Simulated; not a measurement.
# W2Se4, PBE: a self-consistent calculation at fixed positions

Program: an electronic-structure code (development build), plane waves with its own PAW datasets. The cell is a known structure type with other elements put in, then strained and with its atoms displaced. It was generated, and needn't be a real material.

## Input

Lengths are in Å, energies in eV and positions fractional. Keys for the starting density, mixing and convergence are left out.

```yaml
crystal:
  lattice:
    - [1.76978, 2.910847, 0.012787]
    - [-1.725948, 2.885541, 0.055127]
    - [-0.166432, 0.154129, 12.612655]
  atoms:
    - { symbol: W, position: [0.353728, 0.301162, 0.253339] }
    - { symbol: W, position: [0.657946, 0.671725, 0.747517] }
    - { symbol: Se, position: [0.293043, 0.340369, 0.624577] }
    - { symbol: Se, position: [0.671307, 0.64724, 0.115547] }
    - { symbol: Se, position: [0.325282, 0.368829, 0.876238] }
    - { symbol: Se, position: [0.675524, 0.678231, 0.376015] }
kpoints:
  mp_grid: { grid: [6, 6, 2], shift: [0.0, 0.0, 0.0] }
magnetization:
  spin_polarized: false
scf:
  occupations: { method: fermi_dirac }
  lower_state_search: "off"
hamiltonian:
  pseudopotentials: { kind: paw }
  xc: pbe
basis:
  ecutwfc: 420
```

## Result

- Free energy: -42648.4846 eV per cell, -7108.0808 eV per atom (its zero depends on the PAW datasets)
- Energy extrapolated to zero smearing: -42648.4803 eV per cell
- Valence electrons: 92
- k-points at the start of the run: 40
- Spin: not polarised

Electrons near each atom are the smooth valence density's integral over a sphere (radii in Å: W 1.40, Se 1.40). The spheres may overlap, only waves up to 11 Å⁻¹ are summed, and the values aren't ionic charges.

| Atom | Electrons |
|---|---|
| W 1 | 12.46 |
| W 2 | 12.55 |
| Se 3 | 15.26 |
| Se 4 | 15.06 |
| Se 5 | 15.20 |
| Se 6 | 15.27 |

Long-wave Fourier components of the smooth valence density, as its integral over the cell times exp(-iG·r), in electrons:

| h k l | d, Å | Re | Im |
|---|---|---|---|
| 0 0 1 | 12.607 | 0.13 | 0.63 |
| 0 0 2 | 6.303 | -21.5 | 0.22 |
| 0 0 3 | 4.202 | 2.78 | -1.38 |
| 0 0 4 | 3.152 | -29.1 | -2.28 |
| 1 0 0 | 3.013 | -26.5 | -0.57 |
| 0 1 0 | 2.973 | -30.1 | 0.83 |
| 1 0 -1 | 2.937 | -17.0 | -0.96 |
| 1 0 1 | 2.924 | 13.7 | 2.53 |
| 0 1 1 | 2.916 | 8.86 | -2.36 |
| 1 1 0 | 2.897 | -29.0 | -0.58 |
| 0 1 -1 | 2.871 | -13.7 | 3.07 |
| 1 1 1 | 2.839 | -9.12 | 0.73 |
| 1 1 -1 | 2.809 | 16.7 | -0.17 |
| 1 0 -2 | 2.728 | 7.30 | 2.47 |

This state isn't known to be the ground state.
